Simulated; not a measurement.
# Cr2NiSnS4, r2SCAN: a self-consistent calculation at fixed positions

Program: an electronic-structure code (development build), plane waves with its own PAW datasets. The cell is a known structure type with other elements put in, at an estimated volume. It was generated, and needn't be a real material.

## Input

Lengths are in Å, energies in eV and positions fractional. Keys for the starting density, mixing and convergence are left out.

```yaml
crystal:
  lattice:
    - [0.0, 5.35085155, 0.0]
    - [5.35085155, 0.0, 0.0]
    - [2.67542578, 2.67542578, -5.34159627]
  atoms:
    - { symbol: Cr, position: [0.0, 0.0, 0.0] }
    - { symbol: Cr, position: [0.75, 0.25, 0.5] }
    - { symbol: Ni, position: [0.25, 0.75, 0.5] }
    - { symbol: Sn, position: [0.5, 0.5, 0.0] }
    - { symbol: S, position: [0.37161, 0.88441, 0.74358] }
    - { symbol: S, position: [0.11559, 0.11519, 0.25642] }
    - { symbol: S, position: [0.88481, 0.37201, 0.74358] }
    - { symbol: S, position: [0.62799, 0.62839, 0.25642] }
kpoints:
  mp_grid: { grid: [4, 4, 4], shift: [0.0, 0.0, 0.5] }
magnetization:
  spin_polarized: false
scf:
  occupations: { method: fermi_dirac, width: 0.1211 }
  lower_state_search: "off"
hamiltonian:
  pseudopotentials: { kind: paw }
  xc: r2scan
basis:
  ecutwfc: 500
```

## Result

- Free energy: -22273.1252 eV per cell, -2784.1406 eV per atom (its zero depends on the PAW datasets)
- Energy extrapolated to zero smearing: -22272.9538 eV per cell
- Valence electrons: 84
- k-points at the start of the run: 12
- Spin: not polarised

Electrons near each atom are the smooth valence density's integral over a sphere (radii in Å: Cr 1.40, Ni 1.38, Sn 1.40, S 1.32). The spheres may overlap, only waves up to 11 Å⁻¹ are summed, and the values aren't ionic charges.

| Atom | Electrons |
|---|---|
| Cr 1 | 13.54 |
| Cr 2 | 13.51 |
| Ni 3 | 17.73 |
| Sn 4 | 12.53 |
| S 5 | 5.60 |
| S 6 | 5.60 |
| S 7 | 5.60 |
| S 8 | 5.60 |

Long-wave Fourier components of the smooth valence density, as its integral over the cell times exp(-iG·r), in electrons:

| h k l | d, Å | Re | Im |
|---|---|---|---|
| 0 0 1 | 5.342 | -5.75 | 0.00 |
| 0 1 0 | 4.784 | 1.37 | 4.26 |
| 0 1 1 | 4.784 | 1.37 | -4.26 |
| 1 0 0 | 4.784 | 1.37 | -4.26 |
| 1 0 1 | 4.784 | 1.37 | 4.26 |
| 1 1 1 | 3.784 | -5.39 | 0.00 |
| 1 -1 0 | 3.784 | -5.39 | 0.00 |
| 1 1 2 | 3.087 | 41.2 | 11.0 |
| 1 -1 1 | 3.087 | 41.2 | -11.0 |
| 1 -1 -1 | 3.087 | 41.2 | 11.0 |
| 1 1 0 | 3.087 | 41.2 | -11.0 |
| 0 1 2 | 2.965 | 1.00 | 4.25 |
| 0 1 -1 | 2.965 | 1.00 | -4.25 |
| 1 0 2 | 2.965 | 1.00 | -4.25 |

This state isn't known to be the ground state.
